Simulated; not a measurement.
# Y2Br6W, PBE with spin-orbit coupling: a self-consistent calculation at fixed positions

Program: an electronic-structure code (development build), plane waves with its own PAW datasets. The cell is a known structure type with other elements put in, then strained and with its atoms displaced. It was generated, and needn't be a real material.

## Input

Lengths are in Å, energies in eV and positions fractional. Keys for the starting density, mixing and convergence are left out.

```yaml
crystal:
  lattice:
    - [0.116387, 5.096362, 5.108913]
    - [4.800299, 0.115887, 5.109412]
    - [4.820927, 5.11749, 0.09526]
  atoms:
    - { symbol: "Y", position: [0.248921, 0.243635, 0.25984] }
    - { symbol: "Y", position: [0.753871, 0.769981, 0.7233] }
    - { symbol: Br, position: [0.775141, 0.23963, 0.25254] }
    - { symbol: Br, position: [0.248075, 0.758804, 0.254155] }
    - { symbol: Br, position: [0.230859, 0.763933, 0.770577] }
    - { symbol: Br, position: [0.782362, 0.228287, 0.754721] }
    - { symbol: Br, position: [0.252837, 0.240838, 0.749674] }
    - { symbol: Br, position: [0.773102, 0.768564, 0.225395] }
    - { symbol: W, position: [0.990122, 0.011464, 0.004729] }
kpoints:
  mp_grid: { grid: [3, 3, 3], shift: [0.0, 0.0, 0.5] }
magnetization:
  noncollinear: true
  spin_orbit: true
scf:
  occupations: { method: gaussian, width: 0.0171 }
hamiltonian:
  pseudopotentials: { kind: paw_fr }
  xc: pbe
basis:
  ecutwfc: 420
```

## Result

- Free energy: -34812.0295 eV per cell, -3868.0033 eV per atom (its zero depends on the PAW datasets)
- Energy extrapolated to zero smearing: -34812.0287 eV per cell
- Valence electrons: 78
- k-points at the start of the run: 14
- Spin: spinor wavefunctions, with every site's spin moment under 0.01 μB

Electrons near each atom are the smooth valence density's integral over a sphere (radii in Å: Y 1.40, Br 1.40, W 1.40). The spheres may overlap, only waves up to 11 Å⁻¹ are summed, and the values aren't ionic charges.

| Atom | Electrons |
|---|---|
| Y 1 | 8.62 |
| Y 2 | 8.62 |
| Br 3 | 6.34 |
| Br 4 | 6.14 |
| Br 5 | 6.33 |
| Br 6 | 6.29 |
| Br 7 | 6.17 |
| Br 8 | 6.28 |
| W 9 | 13.21 |

Long-wave Fourier components of the smooth valence density, as its integral over the cell times exp(-iG·r), in electrons:

| h k l | d, Å | Re | Im |
|---|---|---|---|
| 1 1 1 | 5.840 | 12.7 | -0.50 |
| 0 0 1 | 5.695 | 11.0 | -0.42 |
| 0 1 0 | 5.662 | 15.7 | -0.88 |
| 1 0 0 | 5.655 | 15.1 | 0.51 |
| 1 1 0 | 5.060 | 5.78 | 0.95 |
| 1 0 1 | 5.047 | 5.66 | -0.07 |
| 0 1 1 | 4.750 | 5.39 | 0.18 |
| 2 1 1 | 3.607 | 13.8 | 1.43 |
| 0 1 -1 | 3.541 | 13.4 | -0.80 |
| 1 1 2 | 3.508 | 13.4 | 2.49 |
| 1 2 1 | 3.497 | 13.3 | -0.51 |
| 1 0 -1 | 3.431 | 13.2 | 0.36 |
| 1 -1 0 | 3.412 | 13.3 | 2.23 |
| 2 2 1 | 3.073 | 7.00 | -0.18 |

This state isn't known to be the ground state.
